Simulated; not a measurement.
# F6K2Ir, PBE: a self-consistent calculation at fixed positions

Program: an electronic-structure code (development build), plane waves with its own PAW datasets. The cell is disordered. It was generated, and needn't be a real material.

## Input

Lengths are in Å, energies in eV and positions fractional. Keys for the starting density, mixing and convergence are left out.

```yaml
crystal:
  lattice:
    - [5.440123, -0.217796, -0.420276]
    - [-0.571059, 5.501197, -0.466239]
    - [-1.529181, -0.935971, 4.870482]
  atoms:
    - { symbol: F, position: [0.402494, 0.186138, 0.313749] }
    - { symbol: F, position: [0.678591, 0.080824, 0.483729] }
    - { symbol: F, position: [0.973309, 0.612016, 0.661001] }
    - { symbol: F, position: [0.546093, 0.374174, 0.808596] }
    - { symbol: F, position: [0.665014, 0.597508, 0.676792] }
    - { symbol: F, position: [0.898998, 0.714969, 0.343798] }
    - { symbol: K, position: [0.86571, 0.071521, 0.075084] }
    - { symbol: K, position: [0.352525, 0.625916, 0.162269] }
    - { symbol: Ir, position: [0.235857, 0.018192, 0.715575] }
kpoints:
  mp_grid: { grid: [4, 4, 4], shift: [0.5, 0.0, 0.5] }
magnetization:
  spin_polarized: false
scf:
  occupations: { method: fermi_dirac }
  lower_state_search: "off"
hamiltonian:
  pseudopotentials: { kind: paw }
  xc: pbe
basis:
  ecutwfc: 420
```

## Result

- Free energy: -19848.4269 eV per cell, -2205.3808 eV per atom (its zero depends on the PAW datasets)
- Energy extrapolated to zero smearing: -19848.2660 eV per cell
- Valence electrons: 77
- k-points at the start of the run: 32
- Spin: not polarised

Electrons near each atom are the smooth valence density's integral over a sphere (radii in Å: F 0.96, K 1.40, Ir 1.40). The spheres may overlap, only waves up to 11 Å⁻¹ are summed, and the values aren't ionic charges.

| Atom | Electrons |
|---|---|
| F 1 | 6.56 |
| F 2 | 6.55 |
| F 3 | 6.57 |
| F 4 | 6.59 |
| F 5 | 6.56 |
| F 6 | 6.63 |
| K 7 | 7.88 |
| K 8 | 7.87 |
| Ir 9 | 15.32 |

Long-wave Fourier components of the smooth valence density, as the integral over the cell of the density times exp(-iG·r), in electrons:

| h k l | d, Å | Re | Im |
|---|---|---|---|
| 0 1 0 | 5.249 | 7.28 | 0.92 |
| 1 0 0 | 4.950 | -4.27 | 0.43 |
| 0 0 1 | 4.624 | -9.43 | 9.19 |
| 1 0 -1 | 4.372 | -3.85 | -4.29 |
| 0 1 -1 | 4.135 | -3.43 | -2.40 |
| 1 -1 0 | 4.126 | 6.62 | -20.4 |
| 1 1 -1 | 3.483 | -2.88 | -3.09 |
| 1 -1 -1 | 3.248 | -14.3 | 9.35 |
| 1 1 0 | 3.236 | 1.07 | 4.42 |
| 0 1 1 | 3.048 | -1.37 | -4.53 |
| 1 -1 1 | 2.934 | 20.3 | 14.9 |
| 1 0 1 | 2.853 | 1.13 | -4.24 |
| 2 0 -1 | 2.678 | -18.0 | 9.86 |
| 0 2 -1 | 2.646 | 6.00 | -7.65 |

This state isn't known to be the ground state.
